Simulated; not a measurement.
# ReErBr6Ba2, a composed functional: a self-consistent calculation at fixed positions

Program: an electronic-structure code (development build), plane waves with its own PAW datasets. The cell is a known structure type with other elements put in, at an estimated volume. It was generated, and needn't be a real material.

## Input

Lengths are in Å, energies in eV and positions fractional. Keys for the starting density, mixing and convergence are left out.

```yaml
crystal:
  lattice:
    - [0.0, 5.19204996, 5.19204996]
    - [5.19204996, 0.0, 5.19204996]
    - [5.19204996, 5.19204996, 0.0]
  atoms:
    - { symbol: Re, position: [0.0, 0.0, 0.0] }
    - { symbol: Er, position: [0.5, 0.5, 0.5] }
    - { symbol: Br, position: [0.75, 0.25, 0.25] }
    - { symbol: Br, position: [0.25, 0.75, 0.25] }
    - { symbol: Br, position: [0.25, 0.75, 0.75] }
    - { symbol: Br, position: [0.75, 0.25, 0.75] }
    - { symbol: Br, position: [0.25, 0.25, 0.75] }
    - { symbol: Br, position: [0.75, 0.75, 0.25] }
    - { symbol: Ba, position: [0.25, 0.25, 0.25] }
    - { symbol: Ba, position: [0.75, 0.75, 0.75] }
kpoints:
  mp_grid: { grid: [3, 3, 3], shift: [0.0, 0.0, 0.0] }
magnetization:
  spin_polarized: false
scf:
  occupations: { method: gaussian, width: 0.0104 }
  lower_state_search: standard
hamiltonian:
  pseudopotentials: { kind: paw }
  xc: { exchange: r2scan, correlation: pbesol }
basis:
  ecutwfc: 500
```

## Result

- Free energy: -51756.9109 eV per cell, -5175.6911 eV per atom (its zero depends on the PAW datasets)
- Energy extrapolated to zero smearing: -51756.9104 eV per cell
- Valence electrons: 99
- k-points at the start of the run: 14 (the crystal's symmetry wasn't imposed)
- Spin: not polarised

Electrons near each atom are the smooth valence density's integral over a sphere (radii in Å: Re 1.40, Er 1.40, Br 1.40, Ba 1.40). The spheres may overlap, only waves up to 11 Å⁻¹ are summed, and the values aren't ionic charges.

| Atom | Electrons |
|---|---|
| Re 1 | 13.67 |
| Er 2 | 20.47 |
| Br 3 | 6.29 |
| Br 4 | 6.29 |
| Br 5 | 6.29 |
| Br 6 | 6.29 |
| Br 7 | 6.29 |
| Br 8 | 6.29 |
| Ba 9 | 7.30 |
| Ba 10 | 7.30 |

Long-wave Fourier components of the smooth valence density, as its integral over the cell times exp(-iG·r), in electrons:

| h k l | d, Å | Re | Im |
|---|---|---|---|
| 0 0 1 | 5.995 | -6.63 | 0.00 |
| 0 1 0 | 5.995 | -6.63 | 0.00 |
| 1 0 0 | 5.995 | -6.62 | 0.00 |
| 1 1 1 | 5.995 | -6.62 | 0.00 |
| 0 1 1 | 5.192 | 28.5 | 0.00 |
| 1 0 1 | 5.192 | 28.4 | 0.00 |
| 1 1 0 | 5.192 | 28.4 | 0.00 |
| 0 1 -1 | 3.671 | 27.8 | 0.00 |
| 1 0 -1 | 3.671 | 27.7 | 0.00 |
| 1 1 2 | 3.671 | 27.7 | 0.00 |
| 1 -1 0 | 3.671 | 27.7 | 0.00 |
| 1 2 1 | 3.671 | 27.7 | 0.00 |
| 2 1 1 | 3.671 | 27.7 | 0.00 |
| 0 1 2 | 3.131 | -6.34 | 0.00 |

This state isn't known to be the ground state.
